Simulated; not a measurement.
# Ba2YbTaO6, PBE: a self-consistent calculation at fixed positions

Program: an electronic-structure code (development build), plane waves with its own PAW datasets. The cell is strained, with displaced atoms. It was generated, and needn't be a real material.

## Input

Lengths are in Å, energies in eV and positions fractional. Keys for the starting density, mixing and convergence are left out.

```yaml
crystal:
  lattice:
    - [0.065582, 4.330859, 4.247642]
    - [4.296354, 0.036562, 4.276662]
    - [4.319466, 4.382991, 0.01345]
  atoms:
    - { symbol: Ba, position: [0.264266, 0.253244, 0.248662] }
    - { symbol: Ba, position: [0.746932, 0.753057, 0.748066] }
    - { symbol: Yb, position: [0.521589, 0.495846, 0.489961] }
    - { symbol: Ta, position: [0.002742, 0.976211, 0.014251] }
    - { symbol: O, position: [0.755337, 0.243457, 0.245303] }
    - { symbol: O, position: [0.2225, 0.76497, 0.238738] }
    - { symbol: O, position: [0.246716, 0.767235, 0.76363] }
    - { symbol: O, position: [0.760281, 0.233614, 0.758597] }
    - { symbol: O, position: [0.237765, 0.242701, 0.765398] }
    - { symbol: O, position: [0.755309, 0.772013, 0.233522] }
kpoints:
  mp_grid: { grid: [4, 4, 4], shift: [0.0, 0.5, 0.0] }
magnetization:
  spin_polarized: false
scf:
  occupations: { method: fermi_dirac }
  lower_state_search: "off"
hamiltonian:
  pseudopotentials: { kind: paw }
  xc: pbe
basis:
  ecutwfc: 420
```

## Result

- Free energy: -39045.8626 eV per cell, -3904.5863 eV per atom (its zero depends on the PAW datasets)
- Energy extrapolated to zero smearing: -39045.7074 eV per cell
- Valence electrons: 93
- k-points at the start of the run: 32
- Spin: not polarised

Electrons near each atom are the smooth valence density's integral over a sphere (radii in Å: Ba 1.40, Yb 1.40, Ta 1.40, O 0.95). The spheres may overlap, only waves up to 11 Å⁻¹ are summed, and the values aren't ionic charges.

| Atom | Electrons |
|---|---|
| Ba 1 | 7.34 |
| Ba 2 | 7.33 |
| Yb 3 | 22.24 |
| Ta 4 | 11.71 |
| O 5 | 5.68 |
| O 6 | 5.71 |
| O 7 | 5.70 |
| O 8 | 5.65 |
| O 9 | 5.63 |
| O 10 | 5.76 |

Long-wave Fourier components of the smooth valence density, as the integral over the cell of the density times exp(-iG·r), in electrons:

| h k l | d, Å | Re | Im |
|---|---|---|---|
| 1 1 1 | 4.997 | -7.34 | 1.25 |
| 0 0 1 | 4.976 | -8.27 | -2.05 |
| 0 1 0 | 4.941 | -7.86 | 0.69 |
| 1 0 0 | 4.896 | -8.97 | 2.67 |
| 1 0 1 | 4.338 | 27.7 | -2.84 |
| 0 1 1 | 4.274 | 27.5 | 2.70 |
| 1 1 0 | 4.255 | 27.4 | 0.12 |
| 1 1 2 | 3.076 | 21.3 | -0.26 |
| 0 1 -1 | 3.043 | 20.9 | 1.18 |
| 2 1 1 | 3.032 | 20.7 | -5.17 |
| 1 2 1 | 3.031 | 20.9 | 2.67 |
| 1 -1 0 | 3.014 | 20.5 | -3.91 |
| 1 0 -1 | 3.001 | 20.3 | -3.04 |
| 1 0 2 | 2.623 | -9.45 | -1.15 |

This state isn't known to be the ground state.
